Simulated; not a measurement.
# S8Co4Sr4, PBE: a self-consistent calculation at fixed positions

Program: an electronic-structure code (development build), plane waves with its own PAW datasets. The cell is a known structure type with other elements put in, then strained and with its atoms displaced. It was generated, and needn't be a real material.

## Input

Lengths are in Å, energies in eV and positions fractional. Keys for the starting density, mixing and convergence are left out.

```yaml
crystal:
  lattice:
    - [3.740226, -0.024057, 0.049562]
    - [-0.041938, 6.523567, 0.014039]
    - [0.168215, 0.027332, 12.623855]
  atoms:
    - { symbol: S, position: [0.250829, 0.277673, 0.465789] }
    - { symbol: S, position: [0.742554, 0.254982, 0.960163] }
    - { symbol: S, position: [0.743489, 0.734068, 0.545556] }
    - { symbol: S, position: [0.260536, 0.756066, 0.045501] }
    - { symbol: Co, position: [0.23421, 0.798365, 0.635294] }
    - { symbol: Co, position: [0.744707, 0.705693, 0.133011] }
    - { symbol: Co, position: [0.76231, 0.205876, 0.369673] }
    - { symbol: Co, position: [0.250018, 0.302715, 0.876214] }
    - { symbol: S, position: [0.258373, 0.052686, 0.738474] }
    - { symbol: S, position: [0.748923, 0.451181, 0.24169] }
    - { symbol: S, position: [0.738644, 0.936536, 0.258984] }
    - { symbol: S, position: [0.241031, 0.542968, 0.75315] }
    - { symbol: Sr, position: [0.238141, 0.194996, 0.125706] }
    - { symbol: Sr, position: [0.744207, 0.325757, 0.627119] }
    - { symbol: Sr, position: [0.756245, 0.815767, 0.865968] }
    - { symbol: Sr, position: [0.254366, 0.687133, 0.368282] }
kpoints:
  mp_grid: { grid: [5, 3, 2], shift: [0.5, 0.0, 0.5] }
magnetization:
  spin_polarized: false
scf:
  occupations: { method: gaussian, width: 0.066 }
  lower_state_search: "off"
hamiltonian:
  pseudopotentials: { kind: paw }
  xc: pbe
basis:
  ecutwfc: 420
```

## Result

- Free energy: -41913.8603 eV per cell, -2619.6163 eV per atom (its zero depends on the PAW datasets)
- Energy extrapolated to zero smearing: -41913.8424 eV per cell
- Valence electrons: 156
- k-points at the start of the run: 15
- Spin: not polarised

Electrons near each atom are the smooth valence density's integral over a sphere (radii in Å: S 1.32, Co 1.39, Sr 1.40). The spheres may overlap, only waves up to 11 Å⁻¹ are summed, and the values aren't ionic charges.

| Atom | Electrons |
|---|---|
| S 1 | 5.46 |
| S 2 | 5.55 |
| S 3 | 5.47 |
| S 4 | 5.49 |
| Co 5 | 17.06 |
| Co 6 | 17.11 |
| Co 7 | 16.78 |
| Co 8 | 16.96 |
| S 9 | 5.55 |
| S 10 | 5.57 |
| S 11 | 5.54 |
| S 12 | 5.56 |
| Sr 13 | 8.15 |
| Sr 14 | 8.20 |
| Sr 15 | 8.11 |
| Sr 16 | 8.16 |

Long-wave Fourier components of the smooth valence density, as its integral over the cell times exp(-iG·r), in electrons:

| h k l | d, Å | Re | Im |
|---|---|---|---|
| 0 0 1 | 12.620 | 0.24 | 0.04 |
| 0 1 0 | 6.523 | -2.90 | 0.36 |
| 0 0 2 | 6.310 | -8.84 | -1.34 |
| 0 1 1 | 5.806 | -3.58 | -0.39 |
| 0 1 -1 | 5.784 | -3.55 | -0.64 |
| 0 1 2 | 4.546 | 37.7 | -4.37 |
| 0 1 -2 | 4.525 | -40.2 | -3.77 |
| 0 0 3 | 4.207 | 1.95 | 0.78 |
| 1 0 0 | 3.739 | 1.42 | 0.01 |
| 1 0 1 | 3.611 | 32.2 | -0.29 |
| 1 0 -1 | 3.559 | -34.9 | -1.66 |
| 0 1 3 | 3.543 | 9.44 | -2.27 |
| 0 1 -3 | 3.528 | 6.76 | 0.88 |
| 1 -1 0 | 3.262 | 1.21 | 0.68 |

This state isn't known to be the ground state.
